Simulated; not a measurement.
# O2N2Br6, r2SCAN with spin-orbit coupling: a self-consistent calculation at fixed positions

Program: an electronic-structure code (development build), plane waves with its own PAW datasets. The cell is a known structure type with other elements put in, at an estimated volume. It was generated, and needn't be a real material.

## Input

Lengths are in Å, energies in eV and positions fractional. Keys for the starting density, mixing and convergence are left out.

```yaml
crystal:
  lattice:
    - [0.0, 3.691947, 0.0]
    - [8.064392, -1.845974, 0.0]
    - [3.573969, 0.0, -8.153338]
  atoms:
    - { symbol: O, position: [0.731, 0.462, 0.579] }
    - { symbol: O, position: [0.269, 0.538, 0.421] }
    - { symbol: "N", position: [0.196, 0.392, 0.6849] }
    - { symbol: "N", position: [0.804, 0.608, 0.3151] }
    - { symbol: Br, position: [0.33, 0.66, 0.7505] }
    - { symbol: Br, position: [0.67, 0.34, 0.2495] }
    - { symbol: Br, position: [0.6169, 0.2338, 0.9341] }
    - { symbol: Br, position: [0.3831, 0.7662, 0.0659] }
    - { symbol: Br, position: [0.0479, 0.0958, 0.6497] }
    - { symbol: Br, position: [0.9521, 0.9042, 0.3503] }
kpoints:
  mp_grid: { grid: [5, 3, 3], shift: [0.5, 0.5, 0.5] }
magnetization:
  noncollinear: true
  spin_orbit: true
scf:
  occupations: { method: cold, width: 0.013 }
hamiltonian:
  pseudopotentials: { kind: paw_fr }
  xc: r2scan
basis:
  ecutwfc: 500
```

## Result

- Free energy: -18621.1516 eV per cell, -1862.1152 eV per atom (its zero depends on the PAW datasets)
- Energy extrapolated to zero smearing: -18621.1514 eV per cell
- Valence electrons: 64
- k-points at the start of the run: 23
- Spin: spinor wavefunctions, with every site's spin moment under 0.01 μB

Electrons near each atom are the smooth valence density's integral over a sphere (radii in Å: O 0.95, N 1.02, Br 1.40). The spheres may overlap, only waves up to 11 Å⁻¹ are summed, and the values aren't ionic charges.

| Atom | Electrons |
|---|---|
| O 1 | 5.20 |
| O 2 | 5.20 |
| N 3 | 4.05 |
| N 4 | 4.05 |
| Br 5 | 5.74 |
| Br 6 | 5.74 |
| Br 7 | 5.75 |
| Br 8 | 5.75 |
| Br 9 | 5.75 |
| Br 10 | 5.75 |

Long-wave Fourier components of the smooth valence density, as its integral over the cell times exp(-iG·r), in electrons:

| h k l | d, Å | Re | Im |
|---|---|---|---|
| 0 0 1 | 8.153 | -9.76 | 0.00 |
| 0 1 0 | 7.386 | -13.5 | 0.00 |
| 0 1 1 | 7.064 | 14.4 | 0.00 |
| 0 1 -1 | 4.627 | 1.70 | 0.00 |
| 0 1 2 | 4.392 | -1.96 | 0.00 |
| 0 0 2 | 4.077 | -4.95 | 0.00 |
| 0 2 1 | 4.026 | -11.7 | 0.00 |
| 0 2 0 | 3.693 | 2.05 | 0.00 |
| 1 0 0 | 3.582 | -0.68 | 0.00 |
| 1 -1 0 | 3.582 | -0.68 | 0.00 |
| 0 2 2 | 3.532 | 4.18 | 0.00 |
| 1 -1 -1 | 3.404 | -1.20 | 0.00 |
| 1 0 1 | 3.404 | -1.20 | 0.00 |
| 1 0 -1 | 3.168 | -13.8 | 0.00 |

A later search on this cell and these settings reached a lower state, so the state above isn't the ground state.
